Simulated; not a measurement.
# Si6Fe3, PBEsol: a self-consistent calculation at fixed positions

Program: an electronic-structure code (development build), plane waves with its own PAW datasets. The cell is a known structure type with other elements put in, at an estimated volume. It was generated, and needn't be a real material.

## Input

Lengths are in Å, energies in eV and positions fractional. Keys for the starting density, mixing and convergence are left out.

```yaml
crystal:
  lattice:
    - [4.70386071, 0.0, 0.0]
    - [-2.35193035, 4.07366681, 0.0]
    - [0.0, 0.0, 6.46510959]
  atoms:
    - { symbol: Si, position: [0.167, 0.334, 0.0] }
    - { symbol: Si, position: [0.833, 0.167, 0.66667] }
    - { symbol: Si, position: [0.666, 0.833, 0.33333] }
    - { symbol: Si, position: [0.833, 0.666, 0.0] }
    - { symbol: Si, position: [0.167, 0.833, 0.66667] }
    - { symbol: Si, position: [0.334, 0.167, 0.33333] }
    - { symbol: Fe, position: [0.5, 0.0, 0.0] }
    - { symbol: Fe, position: [0.5, 0.5, 0.66667] }
    - { symbol: Fe, position: [0.0, 0.5, 0.33333] }
kpoints:
  mp_grid: { grid: [5, 5, 3], shift: [0.0, 0.0, 0.0] }
magnetization:
  spin_polarized: false
scf:
  occupations: { method: fermi_dirac }
  lower_state_search: "off"
hamiltonian:
  pseudopotentials: { kind: paw }
  xc: pbesol
basis:
  ecutwfc: 420
```

## Result

- Free energy: -17075.7591 eV per cell, -1897.3066 eV per atom (its zero depends on the PAW datasets)
- Energy extrapolated to zero smearing: -17075.5983 eV per cell
- Valence electrons: 72
- k-points at the start of the run: 10
- Spin: not polarised

Electrons near each atom are the smooth valence density's integral over a sphere (radii in Å: Si 1.40, Fe 1.40). The spheres may overlap, only waves up to 11 Å⁻¹ are summed, and the values aren't ionic charges.

| Atom | Electrons |
|---|---|
| Si 1 | 3.42 |
| Si 2 | 3.42 |
| Si 3 | 3.42 |
| Si 4 | 3.42 |
| Si 5 | 3.42 |
| Si 6 | 3.42 |
| Fe 7 | 15.79 |
| Fe 8 | 15.79 |
| Fe 9 | 15.79 |

Long-wave Fourier components of the smooth valence density, as the integral over the cell of the density times exp(-iG·r), in electrons:

| h k l | d, Å | Re | Im |
|---|---|---|---|
| 0 1 0 | 4.074 | -11.2 | 0.00 |
| 1 0 0 | 4.074 | -11.2 | 0.00 |
| 1 -1 0 | 4.074 | -11.2 | 0.00 |
| 0 1 1 | 3.446 | 21.8 | 0.00 |
| 0 1 -1 | 3.446 | 21.8 | 0.00 |
| 1 0 1 | 3.446 | -10.9 | -18.8 |
| 1 0 -1 | 3.446 | -10.9 | 18.8 |
| 1 -1 1 | 3.446 | -10.9 | 18.8 |
| 1 -1 -1 | 3.446 | -10.9 | -18.8 |
| 0 1 2 | 2.532 | 19.5 | 0.00 |
| 0 1 -2 | 2.532 | 19.5 | 0.00 |
| 1 0 2 | 2.532 | -9.73 | 16.9 |
| 1 0 -2 | 2.532 | -9.73 | -16.9 |
| 1 -1 2 | 2.532 | -9.73 | -16.9 |

This state isn't known to be the ground state. Spin polarisation was switched off, and a magnetic state may lie much lower.
